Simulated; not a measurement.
# Ir2B4, r2SCAN with spin-orbit coupling: a self-consistent calculation at fixed positions

Program: an electronic-structure code (development build), plane waves with its own PAW datasets. The cell is a known structure type with other elements put in, at an estimated volume. It was generated, and needn't be a real material.

## Input

Lengths are in Å, energies in eV and positions fractional. Keys for the starting density, mixing and convergence are left out.

```yaml
crystal:
  lattice:
    - [4.359098, 0.0, 0.0]
    - [0.0, 4.359098, 0.0]
    - [0.0, 0.0, 3.048456]
  atoms:
    - { symbol: Ir, position: [0.0, 0.0, 0.0] }
    - { symbol: Ir, position: [0.5, 0.5, 0.5] }
    - { symbol: B, position: [0.3077, 0.3077, 0.0] }
    - { symbol: B, position: [0.1923, 0.8077, 0.5] }
    - { symbol: B, position: [0.6923, 0.6923, 0.0] }
    - { symbol: B, position: [0.8077, 0.1923, 0.5] }
kpoints:
  mp_grid: { grid: [4, 4, 6], shift: [0.0, 0.0, 0.0] }
magnetization:
  noncollinear: true
  spin_orbit: true
scf:
  occupations: { method: cold, width: 0.0425 }
hamiltonian:
  pseudopotentials: { kind: paw_fr }
  xc: r2scan
basis:
  ecutwfc: 500
```

## Result

- Free energy: -24465.1721 eV per cell, -4077.5287 eV per atom (its zero depends on the PAW datasets)
- Energy extrapolated to zero smearing: -24465.1718 eV per cell
- Valence electrons: 46
- k-points at the start of the run: 24
- Spin: spinor wavefunctions, with every site's spin moment under 0.01 μB

Electrons near each atom are the smooth valence density's integral over a sphere (radii in Å: Ir 1.40, B 1.15). The spheres may overlap, only waves up to 11 Å⁻¹ are summed, and the values aren't ionic charges.

| Atom | Electrons |
|---|---|
| Ir 1 | 17.57 |
| Ir 2 | 17.57 |
| B 3 | 3.64 |
| B 4 | 3.64 |
| B 5 | 3.64 |
| B 6 | 3.64 |

Long-wave Fourier components of the smooth valence density, as its integral over the cell times exp(-iG·r), in electrons:

| h k l | d, Å | Re | Im |
|---|---|---|---|
| 1 1 0 | 3.082 | 21.2 | 0.00 |
| 1 -1 0 | 3.082 | 21.2 | 0.00 |
| 0 1 1 | 2.498 | 14.9 | 0.00 |
| 0 1 -1 | 2.498 | 14.9 | 0.00 |
| 1 0 1 | 2.498 | 14.9 | 0.00 |
| 1 0 -1 | 2.498 | 14.9 | 0.00 |
| 0 2 0 | 2.179 | 11.1 | 0.00 |
| 2 0 0 | 2.179 | 11.1 | 0.00 |
| 1 1 1 | 2.167 | -2.27 | 0.00 |
| 1 1 -1 | 2.167 | -2.27 | 0.00 |
| 1 -1 1 | 2.167 | 2.27 | 0.00 |
| 1 -1 -1 | 2.167 | 2.27 | 0.00 |
| 1 2 0 | 1.949 | 1.03 | 0.00 |
| 1 -2 0 | 1.949 | -1.03 | 0.00 |

This state isn't known to be the ground state.
